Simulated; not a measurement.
# K2TeBr6, a composed functional: a self-consistent calculation at fixed positions

Program: an electronic-structure code (development build), plane waves with its own PAW datasets. The cell is strained, with displaced atoms. It was generated, and needn't be a real material.

## Input

Lengths are in Å, energies in eV and positions fractional. Keys for the starting density, mixing and convergence are left out.

```yaml
crystal:
  lattice:
    - [0.003126, 5.419494, 5.269828]
    - [5.369874, -0.079609, 5.352562]
    - [5.4226, 5.554954, -0.132334]
  atoms:
    - { symbol: K, position: [0.255316, 0.266012, 0.226403] }
    - { symbol: K, position: [0.749586, 0.771063, 0.728483] }
    - { symbol: Te, position: [0.981744, 0.991277, 0.994873] }
    - { symbol: Br, position: [0.729729, 0.24451, 0.257189] }
    - { symbol: Br, position: [0.250522, 0.739604, 0.279954] }
    - { symbol: Br, position: [0.250221, 0.773614, 0.743361] }
    - { symbol: Br, position: [0.747668, 0.246299, 0.76568] }
    - { symbol: Br, position: [0.239824, 0.25066, 0.738703] }
    - { symbol: Br, position: [0.775549, 0.754771, 0.24614] }
kpoints:
  mp_grid: { grid: [3, 3, 3], shift: [0.0, 0.5, 0.5] }
magnetization:
  spin_polarized: false
scf:
  occupations: { method: fermi_dirac }
  lower_state_search: "off"
hamiltonian:
  pseudopotentials: { kind: paw }
  xc: { exchange: { b88: 0.13, pbe: 0.87 }, correlation: pbe }
basis:
  ecutwfc: 420
```

## Result

- Free energy: -26775.9428 eV per cell, -2975.1048 eV per atom (its zero depends on the PAW datasets)
- Energy extrapolated to zero smearing: -26775.9428 eV per cell
- Valence electrons: 76
- k-points at the start of the run: 14
- Spin: not polarised

Electrons near each atom are the smooth valence density's integral over a sphere (radii in Å: K 1.40, Te 1.40, Br 1.40). The spheres may overlap, only waves up to 11 Å⁻¹ are summed, and the values aren't ionic charges.

| Atom | Electrons |
|---|---|
| K 1 | 7.77 |
| K 2 | 7.77 |
| Te 3 | 13.98 |
| Br 4 | 6.04 |
| Br 5 | 6.01 |
| Br 6 | 6.09 |
| Br 7 | 6.07 |
| Br 8 | 6.06 |
| Br 9 | 6.17 |

Long-wave Fourier components of the smooth valence density, as its integral over the cell times exp(-iG·r), in electrons:

| h k l | d, Å | Re | Im |
|---|---|---|---|
| 0 0 1 | 6.394 | 12.5 | 0.42 |
| 0 1 0 | 6.312 | 14.8 | 0.56 |
| 1 1 1 | 6.191 | 15.8 | 2.33 |
| 1 0 0 | 6.188 | 13.7 | 1.23 |
| 1 0 1 | 5.524 | 9.56 | 2.29 |
| 0 1 1 | 5.394 | 9.41 | 0.65 |
| 1 1 0 | 5.374 | 9.40 | 5.37 |
| 0 1 -1 | 3.930 | 14.5 | -4.37 |
| 1 1 2 | 3.879 | 14.5 | 6.60 |
| 1 -1 0 | 3.840 | 14.6 | 0.96 |
| 1 0 -1 | 3.824 | 14.5 | 0.47 |
| 1 2 1 | 3.790 | 14.6 | 1.76 |
| 2 1 1 | 3.778 | 14.3 | 5.06 |
| 1 0 2 | 3.364 | 9.44 | 1.59 |

This state isn't known to be the ground state.
